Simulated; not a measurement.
# Sn6Gd2, r2SCAN: a self-consistent calculation at fixed positions

Program: an electronic-structure code (development build), plane waves with its own PAW datasets. The cell is strained, with displaced atoms. It was generated, and needn't be a real material.

## Input

Lengths are in Å, energies in eV and positions fractional. Keys for the starting density, mixing and convergence are left out.

```yaml
crystal:
  lattice:
    - [-4.411592, 0.03277, 0.011803]
    - [0.033136, -4.431181, 0.014486]
    - [-0.046438, 2.179336, 11.354859]
  atoms:
    - { symbol: Sn, position: [0.496165, 0.850906, 0.799148], spin: 0.0 }
    - { symbol: Sn, position: [0.036477, 0.244377, 0.53297], spin: 0.0 }
    - { symbol: Gd, position: [0.54013, 0.764772, 0.53974], spin: 7.0 }
    - { symbol: Sn, position: [0.503722, 0.146897, 0.325102], spin: 0.0 }
    - { symbol: Gd, position: [0.979135, 0.996855, 0.979385], spin: -7.0 }
    - { symbol: Sn, position: [0.981352, 0.611618, 0.279457], spin: 0.0 }
    - { symbol: Sn, position: [0.497624, 0.530418, 0.082833], spin: 0.0 }
    - { symbol: Sn, position: [0.006135, 0.428285, 0.810592], spin: 0.0 }
kpoints:
  mp_grid: { grid: [4, 4, 2], shift: [0.0, 0.0, 0.0] }
magnetization:
  spin_polarized: true
scf:
  occupations: { method: methfessel_paxton, width: 0.0115 }
hamiltonian:
  pseudopotentials: { kind: paw }
  xc: r2scan
basis:
  ecutwfc: 500
```

## Result

- Free energy: -54925.2332 eV per cell, -6865.6541 eV per atom (its zero depends on the PAW datasets)
- Energy extrapolated to zero smearing: -54925.2332 eV per cell
- Valence electrons: 120
- k-points at the start of the run: 20
- Spin: collinear
- Total spin moment of the cell: about -0.1 μB

Electrons near each atom are the smooth valence density's integral over a sphere (radii in Å: Sn 1.40, Gd 1.40). The spheres may overlap, only waves up to 11 Å⁻¹ are summed, and the values aren't ionic charges. The spin moments are the program's own, from other spheres that don't overlap.

| Atom | Electrons | Spin moment, μB |
|---|---|---|
| Sn 1 | 12.40 | -0.01 |
| Sn 2 | 12.34 | -0.02 |
| Gd 3 | 15.73 | 7.09 |
| Sn 4 | 12.20 | 0.00 |
| Gd 5 | 15.78 | -7.11 |
| Sn 6 | 12.18 | 0.00 |
| Sn 7 | 12.19 | -0.01 |
| Sn 8 | 12.32 | 0.00 |

Long-wave Fourier components of the smooth valence density, as the integral over the cell of the density times exp(-iG·r), in electrons:

| h k l | d, Å | Re | Im |
|---|---|---|---|
| 0 0 1 | 11.362 | -0.60 | 2.71 |
| 0 0 2 | 5.681 | 8.43 | 10.5 |
| 1 0 0 | 4.411 | -0.02 | 3.35 |
| 0 1 0 | 4.354 | -0.20 | 7.36 |
| 0 1 -1 | 4.343 | 4.52 | -3.82 |
| 1 0 1 | 4.120 | 11.0 | 4.71 |
| 1 0 -1 | 4.105 | 8.27 | -4.42 |
| 0 1 1 | 3.835 | -4.78 | 8.91 |
| 0 1 -2 | 3.814 | 7.66 | -11.8 |
| 0 0 3 | 3.787 | -7.39 | 9.02 |
| 1 0 2 | 3.493 | 2.41 | 11.0 |
| 1 0 -2 | 3.475 | 2.78 | -8.26 |
| 0 1 2 | 3.183 | 17.0 | 7.50 |
| 0 1 -3 | 3.162 | 15.3 | -15.4 |

This state isn't known to be the ground state.
